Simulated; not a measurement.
# Cu2Bi2Ba2, PBE with spin-orbit coupling: a self-consistent calculation at fixed positions

Program: an electronic-structure code (development build), plane waves with its own PAW datasets. The cell is strained, with displaced atoms. It was generated, and needn't be a real material.

## Input

Lengths are in Å, energies in eV and positions fractional. Keys for the starting density, mixing and convergence are left out.

```yaml
crystal:
  lattice:
    - [4.861663, 0.04484, -0.06009]
    - [-2.391998, 4.183809, -0.013291]
    - [-0.120002, -0.099931, 9.546161]
  atoms:
    - { symbol: Cu, position: [0.34197, 0.674008, 0.749046], spin: 1, spin_axis: [-0.01257, -0.01047, 0.99987] }
    - { symbol: Cu, position: [0.667344, 0.334557, 0.252111], spin: 1, spin_axis: [-0.01257, -0.01047, 0.99987] }
    - { symbol: Bi, position: [0.330344, 0.66163, 0.24822] }
    - { symbol: Bi, position: [0.666598, 0.338382, 0.751994] }
    - { symbol: Ba, position: [0.985536, 0.99239, 0.000467] }
    - { symbol: Ba, position: [0.991947, 0.991586, 0.499342] }
kpoints:
  mp_grid: { grid: [4, 4, 2], shift: [0.5, 0.5, 0.0] }
magnetization:
  noncollinear: true
  spin_orbit: true
scf:
  occupations: { method: gaussian, width: 0.075 }
hamiltonian:
  pseudopotentials: { kind: paw_fr }
  xc: pbe
basis:
  ecutwfc: 420
```

## Result

- Free energy: -50039.7823 eV per cell, -8339.9637 eV per atom (its zero depends on the PAW datasets)
- Energy extrapolated to zero smearing: -50039.7823 eV per cell
- Valence electrons: 88
- k-points at the start of the run: 32
- Spin: spinor wavefunctions, with every site's spin moment under 0.01 μB

Electrons near each atom are the smooth valence density's integral over a sphere (radii in Å: Cu 1.40, Bi 1.40, Ba 1.40). The spheres may overlap, only waves up to 11 Å⁻¹ are summed, and the values aren't ionic charges.

| Atom | Electrons |
|---|---|
| Cu 1 | 18.31 |
| Cu 2 | 18.31 |
| Bi 3 | 12.97 |
| Bi 4 | 12.97 |
| Ba 5 | 7.36 |
| Ba 6 | 7.36 |

Long-wave Fourier components of the smooth valence density, as the integral over the cell of the density times exp(-iG·r), in electrons:

| h k l | d, Å | Re | Im |
|---|---|---|---|
| 0 0 1 | 9.543 | -0.02 | -0.06 |
| 0 0 2 | 4.771 | -44.5 | 0.29 |
| 1 0 0 | 4.241 | -16.8 | 1.19 |
| 0 1 0 | 4.205 | -16.2 | 0.98 |
| 1 -1 0 | 4.175 | -15.6 | 0.16 |
| 1 0 -1 | 3.922 | -9.76 | 1.12 |
| 0 1 -1 | 3.877 | 11.0 | -0.66 |
| 1 -1 -1 | 3.841 | 10.3 | 0.11 |
| 1 0 1 | 3.831 | 9.97 | -0.90 |
| 0 1 1 | 3.819 | -11.0 | 0.78 |
| 1 -1 1 | 3.810 | -10.3 | 0.51 |
| 1 0 -2 | 3.221 | 32.6 | 0.27 |
| 0 1 -2 | 3.187 | 30.1 | 0.10 |
| 0 0 3 | 3.181 | 0.28 | -0.09 |

This state isn't known to be the ground state.
